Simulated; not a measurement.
# Co2B2Ho, LDA: a self-consistent calculation at fixed positions

Program: an electronic-structure code (development build), plane waves with its own PAW datasets. The cell matches entry 1510996 of the Crystallography Open Database, at 1.048 times its volume per atom.

## Input

Lengths are in Å, energies in eV and positions fractional. Keys for the starting density, mixing and convergence are left out.

```yaml
crystal:
  lattice:
    - [-1.80350723, 1.80350723, 4.69753792]
    - [1.80350723, -1.80350723, 4.69753792]
    - [1.80350723, 1.80350723, -4.69753792]
  atoms:
    - { symbol: Co, position: [0.75, 0.25, 0.5], spin: 3.0 }
    - { symbol: Co, position: [0.25, 0.75, 0.5], spin: 3.0 }
    - { symbol: B, position: [0.375, 0.375, 0.0], spin: 0.6 }
    - { symbol: B, position: [0.625, 0.625, 0.0], spin: 0.6 }
    - { symbol: Ho, position: [0.0, 0.0, 0.0], spin: -6.0 }
kpoints:
  mp_grid: { grid: [5, 5, 7], shift: [0.5, 0.5, 0.5] }
magnetization:
  spin_polarized: true
scf:
  occupations: { method: fermi_dirac }
  lower_state_search: "off"
hamiltonian:
  pseudopotentials: { kind: paw }
  xc: lda
basis:
  ecutwfc: 420
```

## Result

- Free energy: -21526.6607 eV per cell, -4305.3321 eV per atom (its zero depends on the PAW datasets)
- Valence electrons: 61
- Spin: collinear
- Total spin moment of the cell: about -3.8 μB

Electrons near each atom are the smooth valence density's integral over a sphere (radii in Å: Co 1.39, B 1.15, Ho 1.40). The spheres may overlap, only waves up to 11 Å⁻¹ are summed, and the values aren't ionic charges. The spin moments are the program's own, from other spheres that don't overlap.

| Atom | Electrons | Spin moment, μB |
|---|---|---|
| Co 1 | 17.14 | -0.07 |
| Co 2 | 17.14 | -0.07 |
| B 3 | 2.74 | 0.00 |
| B 4 | 2.74 | 0.00 |
| Ho 5 | 18.94 | -3.69 |

Long-wave Fourier components of the smooth valence density, as its integral over the cell times exp(-iG·r), in electrons:

| h k l | d, Å | Re | Im |
|---|---|---|---|
| 1 1 -1 | 4.697 | -12.8 | 0.00 |
| 1 0 -1 | 3.367 | 12.3 | 0.00 |
| 0 1 0 | 3.367 | 12.3 | 0.00 |
| 0 1 -1 | 3.367 | 12.3 | 0.00 |
| 1 0 0 | 3.367 | 12.3 | 0.00 |
| 1 -1 0 | 2.550 | -9.05 | 0.00 |
| 0 0 1 | 2.550 | -9.05 | 0.00 |
| 1 2 -2 | 2.365 | 12.3 | 0.00 |
| 1 2 -1 | 2.365 | 12.3 | 0.00 |
| 2 1 -2 | 2.365 | 12.3 | 0.00 |
| 2 1 -1 | 2.365 | 12.3 | 0.00 |
| 2 2 -2 | 2.349 | 30.9 | 0.00 |
| 0 2 -1 | 2.241 | 31.4 | 0.00 |
| 1 1 -2 | 2.241 | 31.4 | 0.00 |

This state isn't known to be the ground state. An open f shell has many self-consistent states, and a run often ends in a higher one.
